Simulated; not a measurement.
# N4Nd4, PBE: a self-consistent calculation at fixed positions

Program: an electronic-structure code (development build), plane waves with its own PAW datasets. The cell is disordered. It was generated, and needn't be a real material.

## Input

Lengths are in Å, energies in eV and positions fractional. Keys for the starting density, mixing and convergence are left out.

```yaml
crystal:
  lattice:
    - [5.777745, -0.368822, 0.406309]
    - [-0.769502, 5.13271, -0.564758]
    - [0.58153, 0.195779, 4.78762]
  atoms:
    - { symbol: "N", position: [0.010813, 0.846567, 0.824962] }
    - { symbol: "N", position: [0.29964, 0.058103, 0.646599] }
    - { symbol: "N", position: [0.563844, 0.268164, 0.758602] }
    - { symbol: "N", position: [0.23678, 0.439358, 0.790401] }
    - { symbol: Nd, position: [0.8749, 0.224953, 0.073607] }
    - { symbol: Nd, position: [0.069396, 0.792598, 0.314754] }
    - { symbol: Nd, position: [0.577037, 0.794055, 0.718062] }
    - { symbol: Nd, position: [0.375961, 0.366035, 0.274539] }
kpoints:
  mp_grid: { grid: [3, 4, 4], shift: [0.5, 0.5, 0.0] }
magnetization:
  spin_polarized: false
scf:
  occupations: { method: fermi_dirac }
  lower_state_search: "off"
hamiltonian:
  pseudopotentials: { kind: paw }
  xc: pbe
basis:
  ecutwfc: 420
```

## Result

- Free energy: -30852.8925 eV per cell, -3856.6116 eV per atom (its zero depends on the PAW datasets)
- Energy extrapolated to zero smearing: -30852.0536 eV per cell
- Valence electrons: 76
- k-points at the start of the run: 24
- Spin: not polarised

Electrons near each atom are the smooth valence density's integral over a sphere (radii in Å: N 1.02, Nd 1.40). The spheres may overlap, only waves up to 11 Å⁻¹ are summed, and the values aren't ionic charges.

| Atom | Electrons |
|---|---|
| N 1 | 4.65 |
| N 2 | 4.63 |
| N 3 | 4.59 |
| N 4 | 4.61 |
| Nd 5 | 11.77 |
| Nd 6 | 11.79 |
| Nd 7 | 11.71 |
| Nd 8 | 11.79 |

Long-wave Fourier components of the smooth valence density, as its integral over the cell times exp(-iG·r), in electrons:

| h k l | d, Å | Re | Im |
|---|---|---|---|
| 1 0 0 | 5.580 | -0.40 | -6.78 |
| 0 1 0 | 5.091 | 2.26 | -1.89 |
| 0 0 1 | 4.737 | 2.16 | 1.97 |
| 1 -1 0 | 4.216 | 6.52 | -0.71 |
| 1 0 1 | 3.966 | 2.15 | -3.80 |
| 0 1 -1 | 3.551 | 5.02 | -14.7 |
| 1 -1 1 | 3.453 | -10.3 | 7.56 |
| 1 1 0 | 3.427 | 5.66 | 10.1 |
| 0 1 1 | 3.390 | -7.43 | -3.14 |
| 1 0 -1 | 3.337 | 10.6 | 17.6 |
| 1 -1 -1 | 2.914 | 1.50 | 7.95 |
| 1 1 1 | 2.881 | 12.9 | -10.8 |
| 2 0 0 | 2.790 | 6.95 | 0.93 |
| 2 -1 0 | 2.691 | -13.0 | -12.0 |

This state isn't known to be the ground state.
